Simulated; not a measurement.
# Ce2Ge2Os2, a composed functional: a self-consistent calculation at fixed positions

Program: an electronic-structure code (development build), plane waves with its own PAW datasets. The cell is disordered. It was generated, and needn't be a real material.

## Input

Lengths are in Å, energies in eV and positions fractional. Keys for the starting density, mixing and convergence are left out.

```yaml
crystal:
  lattice:
    - [5.314269, -0.041297, 1.527007]
    - [-0.136351, 4.70313, 1.28186]
    - [0.1301, 0.212471, 5.42789]
  atoms:
    - { symbol: Ce, position: [0.442559, 0.225791, 0.214404] }
    - { symbol: Ce, position: [0.084325, 0.671056, 0.622254] }
    - { symbol: Ge, position: [0.859398, 0.138753, 0.791967] }
    - { symbol: Ge, position: [0.579719, 0.773016, 0.998387] }
    - { symbol: Os, position: [0.926486, 0.458478, 0.228464] }
    - { symbol: Os, position: [0.304387, 0.102875, 0.788855] }
kpoints:
  mp_grid: { grid: [4, 4, 4], shift: [0.0, 0.0, 0.5] }
magnetization:
  spin_polarized: false
scf:
  occupations: { method: gaussian, width: 0.0893 }
  lower_state_search: standard
hamiltonian:
  pseudopotentials: { kind: paw }
  xc: { exchange: r2scan, correlation: pbe }
basis:
  ecutwfc: 500
```

## Result

- Free energy: -44569.3820 eV per cell, -7428.2303 eV per atom (its zero depends on the PAW datasets)
- Energy extrapolated to zero smearing: -44569.3681 eV per cell
- Valence electrons: 84
- k-points at the start of the run: 32
- Spin: not polarised

Electrons near each atom are the smooth valence density's integral over a sphere (radii in Å: Ce 1.40, Ge 1.40, Os 1.40). The spheres may overlap, only waves up to 11 Å⁻¹ are summed, and the values aren't ionic charges.

| Atom | Electrons |
|---|---|
| Ce 1 | 9.62 |
| Ce 2 | 9.49 |
| Ge 3 | 13.49 |
| Ge 4 | 13.59 |
| Os 5 | 14.59 |
| Os 6 | 14.95 |

Long-wave Fourier components of the smooth valence density, as its integral over the cell times exp(-iG·r), in electrons:

| h k l | d, Å | Re | Im |
|---|---|---|---|
| 1 0 0 | 5.269 | 3.83 | 1.43 |
| 0 0 1 | 4.943 | 16.0 | 9.15 |
| 0 1 0 | 4.645 | 4.54 | -9.07 |
| 1 0 1 | 4.310 | -5.83 | 11.1 |
| 0 1 1 | 4.051 | 8.01 | 24.9 |
| 1 -1 0 | 3.585 | -9.26 | -0.78 |
| 1 1 1 | 3.571 | -7.87 | -1.54 |
| 1 1 0 | 3.392 | -14.6 | -10.3 |
| 1 0 -1 | 3.161 | -16.5 | 4.70 |
| 0 1 -1 | 2.967 | 2.26 | -17.1 |
| 1 -1 -1 | 2.942 | 10.3 | 3.67 |
| 1 -1 1 | 2.864 | -0.13 | 15.7 |
| 2 0 1 | 2.684 | 0.33 | -14.5 |
| 2 0 0 | 2.635 | 6.13 | 11.6 |

This state isn't known to be the ground state.
